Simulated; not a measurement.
# O9P3AgNi, PBEsol: a self-consistent calculation at fixed positions

Program: an electronic-structure code (development build), plane waves with its own PAW datasets. The cell is a slab in vacuum. It was generated, and needn't be a real material.

## Input

Lengths are in Å, energies in eV and positions fractional. Keys for the starting density, mixing and convergence are left out.

```yaml
crystal:
  lattice:
    - [6.365161, 0.0, 0.0]
    - [-1.670389, -5.680051, 0.0]
    - [0.0, 0.0, 21.69450907]
  atoms:
    - { symbol: O, position: [0.62884, 0.365093, 0.54072557], spin: 0.0 }
    - { symbol: O, position: [0.406561, 0.677489, 0.51777542], spin: 0.0 }
    - { symbol: O, position: [0.79103, 0.740154, 0.46031244], spin: 0.0 }
    - { symbol: P, position: [0.800767, 0.244686, 0.51864958], spin: 0.0 }
    - { symbol: P, position: [0.156529, 0.547354, 0.54992162], spin: 0.0 }
    - { symbol: P, position: [0.821963, 0.966645, 0.42110515], spin: 0.0 }
    - { symbol: O, position: [0.702707, 0.131317, 0.45006789], spin: 0.0 }
    - { symbol: O, position: [0.056494, 0.3578, 0.51647668], spin: 0.0 }
    - { symbol: O, position: [0.203812, 0.436528, 0.60819579], spin: 0.0 }
    - { symbol: Ag, position: [0.408944, 0.399013, 0.41549131], spin: 0.0 }
    - { symbol: O, position: [0.768569, 0.001872, 0.56131315], spin: 0.0 }
    - { symbol: O, position: [0.024257, 0.71159, 0.57236084], spin: 0.0 }
    - { symbol: O, position: [0.065779, 0.088081, 0.39180421], spin: 0.0 }
    - { symbol: Ni, position: [0.722537, 0.679216, 0.54040997], spin: 2.0 }
kpoints:
  mp_grid: { grid: [3, 3, 1], shift: [0.5, 0.0, 0.0] }
magnetization:
  spin_polarized: true
scf:
  occupations: { method: gaussian, width: 0.0649 }
hamiltonian:
  pseudopotentials: { kind: paw }
  xc: pbesol
efield:
  axis: 3
  dipole_correction: true
basis:
  ecutwfc: 420
```

## Result

- Free energy: -20585.4310 eV per cell, -1470.3879 eV per atom (its zero depends on the PAW datasets)
- Energy extrapolated to zero smearing: -20585.4306 eV per cell
- Valence electrons: 106
- k-points at the start of the run: 5
- Spin: collinear
- Total spin moment of the cell: about 0.0 μB

Electrons near each atom are the smooth valence density's integral over a sphere (radii in Å: O 0.95, P 1.39, Ag 1.40, Ni 1.38). The spheres may overlap, only waves up to 11 Å⁻¹ are summed, and the values aren't ionic charges. The spin moments are the program's own, from other spheres that don't overlap.

| Atom | Electrons | Spin moment, μB |
|---|---|---|
| O 1 | 5.85 | 0.01 |
| O 2 | 5.64 | -0.04 |
| O 3 | 5.84 | -0.01 |
| P 4 | 8.30 | 0.00 |
| P 5 | 10.55 | 0.00 |
| P 6 | 7.75 | -0.05 |
| O 7 | 5.97 | -0.02 |
| O 8 | 6.29 | 0.00 |
| O 9 | 5.79 | -0.16 |
| Ag 10 | 17.68 | -0.01 |
| O 11 | 5.69 | 0.01 |
| O 12 | 5.78 | -0.03 |
| O 13 | 5.62 | -0.07 |
| Ni 14 | 18.49 | 0.73 |

Long-wave Fourier components of the smooth valence density, as its integral over the cell times exp(-iG·r), in electrons:

| h k l | d, Å | Re | Im |
|---|---|---|---|
| 0 0 1 | 21.695 | -96.5 | -0.80 |
| 0 0 2 | 10.847 | 71.3 | -0.45 |
| 0 0 3 | 7.231 | -38.8 | 4.74 |
| 1 0 0 | 6.107 | -2.77 | 17.3 |
| 1 0 1 | 5.878 | -0.66 | -12.6 |
| 1 0 -1 | 5.878 | 6.84 | -24.5 |
| 0 1 0 | 5.680 | -22.3 | 1.50 |
| 0 1 1 | 5.495 | 10.7 | -8.04 |
| 0 1 -1 | 5.495 | 30.4 | 1.90 |
| 0 0 4 | 5.424 | 8.56 | -11.5 |
| 1 0 2 | 5.321 | 3.63 | 10.8 |
| 1 0 -2 | 5.321 | -11.0 | 31.7 |
| 0 1 2 | 5.032 | 1.29 | 15.0 |
| 0 1 -2 | 5.032 | -33.2 | -1.14 |

This state isn't known to be the ground state.
